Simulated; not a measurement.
# NCH5, a composed functional: a self-consistent calculation at fixed positions

Program: an electronic-structure code (development build), plane waves with its own PAW datasets. The system is an isolated atom, molecule or cluster in a periodic box.

## Input

Lengths are in Å, energies in eV and positions fractional. Keys for the starting density, mixing and convergence are left out.

```yaml
crystal:
  lattice:
    - [9.559803, 0.0, 0.0]
    - [0.0, 9.658808, 0.0]
    - [0.0, 0.0, 9.885534]
  atoms:
    - { symbol: "N", position: [0.480156521, 0.527832013, 0.403508654] }
    - { symbol: C, position: [0.487532814, 0.480761985, 0.550407795] }
    - { symbol: H, position: [0.40062698, 0.603479547, 0.41606285] }
    - { symbol: H, position: [0.568399445, 0.581673687, 0.387426191] }
    - { symbol: H, position: [0.466180266, 0.557233465, 0.612573809] }
    - { symbol: H, position: [0.59937302, 0.446925918, 0.563521841] }
    - { symbol: H, position: [0.42657851, 0.396520453, 0.56127257] }
kpoints:
  mp_grid: { grid: [1, 1, 1], shift: [0, 0, 0] }
magnetization:
  spin_polarized: false
scf:
  occupations: { method: fermi_dirac }
hamiltonian:
  pseudopotentials: { kind: paw }
  xc: { exchange: pbe, correlation: pbe, exx: { coeff: 0.339 } }
basis:
  ecutwfc: 420
```

## Result

- Free energy: -715.1973 eV per cell, -102.1710 eV per atom (its zero depends on the PAW datasets)
- Valence electrons: 14
- k-points at the start of the run: 1
- Spin: not polarised

Electrons near each atom are the smooth valence density's integral over a sphere (radii in Å: N 1.02, C 1.06, H 0.66). The spheres may overlap, only waves up to 11 Å⁻¹ are summed, and the values aren't ionic charges.

| Atom | Electrons |
|---|---|
| N 1 | 5.38 |
| C 2 | 4.80 |
| H 3 | 0.90 |
| H 4 | 1.00 |
| H 5 | 1.04 |
| H 6 | 0.85 |
| H 7 | 1.00 |

Long-wave Fourier components of the smooth valence density, as its integral over the cell times exp(-iG·r), in electrons:

| h k l | d, Å | Re | Im |
|---|---|---|---|
| 0 0 1 | 9.886 | -11.6 | -1.42 |
| 0 1 0 | 9.659 | -12.7 | 0.73 |
| 1 0 0 | 9.560 | -12.8 | -1.15 |
| 0 1 1 | 6.909 | 11.7 | 0.87 |
| 0 1 -1 | 6.909 | 9.31 | -1.74 |
| 1 0 1 | 6.872 | 10.3 | 2.29 |
| 1 0 -1 | 6.872 | 10.8 | -0.40 |
| 1 1 0 | 6.795 | 11.9 | 0.30 |
| 1 -1 0 | 6.795 | 11.5 | 1.68 |
| 1 1 1 | 5.599 | -10.6 | -1.71 |
| 1 1 -1 | 5.599 | -8.99 | 0.94 |
| 1 -1 1 | 5.599 | -8.21 | -2.38 |
| 1 -1 -1 | 5.599 | -10.8 | -0.06 |
| 0 0 2 | 4.943 | 5.86 | 1.64 |

This state isn't known to be the ground state.
